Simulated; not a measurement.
# I2Pd2Se2, PBE: a self-consistent calculation at fixed positions

Program: an electronic-structure code (development build), plane waves with its own PAW datasets. The cell is a known structure type with other elements put in, at an estimated volume. It was generated, and needn't be a real material.

## Input

Lengths are in Å, energies in eV and positions fractional. Keys for the starting density, mixing and convergence are left out.

```yaml
crystal:
  lattice:
    - [3.565896, 4.292512, 0.0]
    - [3.565896, -4.292512, 0.0]
    - [0.0, 0.0, -6.830196]
  atoms:
    - { symbol: I, position: [0.3721, 0.6279, 0.75] }
    - { symbol: I, position: [0.6279, 0.3721, 0.25] }
    - { symbol: Pd, position: [0.0, 0.0, 0.0] }
    - { symbol: Pd, position: [0.0, 0.0, 0.5] }
    - { symbol: Se, position: [0.8036, 0.1964, 0.75] }
    - { symbol: Se, position: [0.1964, 0.8036, 0.25] }
kpoints:
  mp_grid: { grid: [4, 4, 3], shift: [0.0, 0.0, 0.5] }
magnetization:
  spin_polarized: false
scf:
  occupations: { method: gaussian, width: 0.1715 }
  lower_state_search: "off"
hamiltonian:
  pseudopotentials: { kind: paw }
  xc: pbe
basis:
  ecutwfc: 420
```

## Result

- Free energy: -39907.2305 eV per cell, -6651.2051 eV per atom (its zero depends on the PAW datasets)
- Energy extrapolated to zero smearing: -39907.1837 eV per cell
- Valence electrons: 102
- k-points at the start of the run: 14
- Spin: not polarised

Electrons near each atom are the smooth valence density's integral over a sphere (radii in Å: I 1.40, Pd 1.40, Se 1.40). The spheres may overlap, only waves up to 11 Å⁻¹ are summed, and the values aren't ionic charges.

| Atom | Electrons |
|---|---|
| I 1 | 14.91 |
| I 2 | 14.91 |
| Pd 3 | 17.09 |
| Pd 4 | 17.09 |
| Se 5 | 14.88 |
| Se 6 | 14.88 |

Long-wave Fourier components of the smooth valence density, as its integral over the cell times exp(-iG·r), in electrons:

| h k l | d, Å | Re | Im |
|---|---|---|---|
| 0 1 0 | 5.486 | 20.6 | 0.00 |
| 1 0 0 | 5.486 | 20.6 | 0.00 |
| 1 -1 0 | 4.293 | 7.44 | 0.00 |
| 0 1 1 | 4.277 | 5.96 | 0.00 |
| 0 1 -1 | 4.277 | -5.96 | 0.00 |
| 1 0 1 | 4.277 | -5.96 | 0.00 |
| 1 0 -1 | 4.277 | 5.96 | 0.00 |
| 1 -1 1 | 3.634 | -38.3 | 0.00 |
| 1 -1 -1 | 3.634 | 38.3 | 0.00 |
| 1 1 0 | 3.566 | 73.0 | 0.00 |
| 0 0 2 | 3.415 | -20.1 | 0.00 |
| 0 1 2 | 2.899 | 29.1 | 0.00 |
| 0 1 -2 | 2.899 | 29.1 | 0.00 |
| 1 0 2 | 2.899 | 29.1 | 0.00 |

This state isn't known to be the ground state.
